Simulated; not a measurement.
# S4Cs4Mn2, r2SCAN: a self-consistent calculation at fixed positions

Program: an electronic-structure code (development build), plane waves with its own PAW datasets. The cell is a slab in vacuum. It was generated, and needn't be a real material.

## Input

Lengths are in Å, energies in eV and positions fractional. Keys for the starting density, mixing and convergence are left out.

```yaml
crystal:
  lattice:
    - [8.341312, 0.0, 0.0]
    - [3.189194, -6.534981, 0.0]
    - [0.0, 0.0, 22.07944202]
  atoms:
    - { symbol: S, position: [0.782538, 0.28737, 0.38824698] }
    - { symbol: S, position: [0.084038, 0.766855, 0.44214059] }
    - { symbol: S, position: [0.894033, 0.240643, 0.56880511] }
    - { symbol: S, position: [0.586243, 0.020256, 0.5251233] }
    - { symbol: Cs, position: [0.171762, 0.251015, 0.45443396] }
    - { symbol: Cs, position: [0.69122, 0.80912, 0.3849735] }
    - { symbol: Cs, position: [0.502082, 0.599519, 0.5114948] }
    - { symbol: Cs, position: [0.984181, 0.677755, 0.59011902] }
    - { symbol: Mn, position: [0.821699, 0.112847, 0.48165928] }
    - { symbol: Mn, position: [0.667669, 0.179547, 0.6150265] }
kpoints:
  mp_grid: { grid: [3, 3, 1], shift: [0.5, 0.5, 0.0] }
magnetization:
  spin_polarized: false
scf:
  occupations: { method: gaussian, width: 0.027 }
  lower_state_search: "off"
hamiltonian:
  pseudopotentials: { kind: paw }
  xc: r2scan
efield:
  axis: 3
  dipole_correction: true
basis:
  ecutwfc: 500
```

## Result

- Free energy: -34176.4680 eV per cell, -3417.6468 eV per atom (its zero depends on the PAW datasets)
- Energy extrapolated to zero smearing: -34176.4680 eV per cell
- Valence electrons: 90
- k-points at the start of the run: 5
- Spin: not polarised

Electrons near each atom are the smooth valence density's integral over a sphere (radii in Å: S 1.32, Cs 1.40, Mn 1.40). The spheres may overlap, only waves up to 11 Å⁻¹ are summed, and the values aren't ionic charges.

| Atom | Electrons |
|---|---|
| S 1 | 5.19 |
| S 2 | 5.17 |
| S 3 | 5.32 |
| S 4 | 5.26 |
| Cs 5 | 6.69 |
| Cs 6 | 6.69 |
| Cs 7 | 6.70 |
| Cs 8 | 6.68 |
| Mn 9 | 14.21 |
| Mn 10 | 14.04 |

Long-wave Fourier components of the smooth valence density, as its integral over the cell times exp(-iG·r), in electrons:

| h k l | d, Å | Re | Im |
|---|---|---|---|
| 0 0 1 | 22.079 | -78.5 | 2.60 |
| 0 0 2 | 11.040 | 49.8 | -3.67 |
| 1 0 0 | 7.496 | 5.50 | 34.7 |
| 0 0 3 | 7.360 | -18.1 | 2.16 |
| 1 0 1 | 7.098 | -9.30 | -30.9 |
| 1 0 -1 | 7.098 | -1.83 | -25.7 |
| 1 1 0 | 6.550 | 16.9 | 16.6 |
| 0 1 0 | 6.535 | 15.0 | -17.3 |
| 1 1 1 | 6.280 | -24.7 | -8.71 |
| 1 1 -1 | 6.280 | -6.48 | -18.3 |
| 0 1 1 | 6.266 | -6.72 | 15.7 |
| 0 1 -1 | 6.266 | -20.0 | 14.3 |
| 1 0 2 | 6.202 | 11.9 | 17.6 |
| 1 0 -2 | 6.202 | -1.18 | 8.28 |

This state isn't known to be the ground state.
